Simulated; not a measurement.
# Ni2Sn4, r2SCAN: a self-consistent calculation at fixed positions

Program: an electronic-structure code (development build), plane waves with its own PAW datasets. The cell is a known structure type with other elements put in, at an estimated volume. It was generated, and needn't be a real material.

## Input

Lengths are in Å, energies in eV and positions fractional. Keys for the starting density, mixing and convergence are left out.

```yaml
crystal:
  lattice:
    - [6.574153, 0.0, 0.0]
    - [0.0, 6.130713, 0.0]
    - [0.0, 0.0, 3.091348]
  atoms:
    - { symbol: Ni, position: [0.0, 0.0, 0.0] }
    - { symbol: Ni, position: [0.5, 0.5, 0.5] }
    - { symbol: Sn, position: [0.625, 0.17, 0.0] }
    - { symbol: Sn, position: [0.375, 0.83, 0.0] }
    - { symbol: Sn, position: [0.125, 0.33, 0.5] }
    - { symbol: Sn, position: [0.875, 0.67, 0.5] }
kpoints:
  mp_grid: { grid: [3, 3, 6], shift: [0.5, 0.5, 0.0] }
magnetization:
  spin_polarized: false
scf:
  occupations: { method: fermi_dirac }
  lower_state_search: "off"
hamiltonian:
  pseudopotentials: { kind: paw }
  xc: r2scan
basis:
  ecutwfc: 500
```

## Result

- Free energy: -35844.7720 eV per cell, -5974.1287 eV per atom (its zero depends on the PAW datasets)
- Energy extrapolated to zero smearing: -35844.7280 eV per cell
- Valence electrons: 92
- k-points at the start of the run: 16
- Spin: not polarised

Electrons near each atom are the smooth valence density's integral over a sphere (radii in Å: Ni 1.38, Sn 1.40). The spheres may overlap, only waves up to 11 Å⁻¹ are summed, and the values aren't ionic charges.

| Atom | Electrons |
|---|---|
| Ni 1 | 17.62 |
| Ni 2 | 17.62 |
| Sn 3 | 12.32 |
| Sn 4 | 12.32 |
| Sn 5 | 12.32 |
| Sn 6 | 12.32 |

Long-wave Fourier components of the smooth valence density, as its integral over the cell times exp(-iG·r), in electrons:

| h k l | d, Å | Re | Im |
|---|---|---|---|
| 1 1 0 | 4.484 | 17.1 | 0.00 |
| 1 -1 0 | 4.484 | 17.1 | 0.00 |
| 2 0 0 | 3.287 | 28.5 | 0.00 |
| 0 2 0 | 3.065 | 9.89 | 0.00 |
| 2 1 0 | 2.897 | -27.6 | 0.00 |
| 2 -1 0 | 2.897 | 27.6 | 0.00 |
| 1 0 1 | 2.797 | 4.66 | 0.00 |
| 1 0 -1 | 2.797 | 4.66 | 0.00 |
| 1 2 0 | 2.778 | 18.1 | 0.00 |
| 1 -2 0 | 2.778 | -18.1 | 0.00 |
| 0 1 1 | 2.760 | 40.8 | 0.00 |
| 0 1 -1 | 2.760 | 40.8 | 0.00 |
| 1 1 1 | 2.545 | 17.2 | 0.00 |
| 1 1 -1 | 2.545 | 17.2 | 0.00 |

This state isn't known to be the ground state.
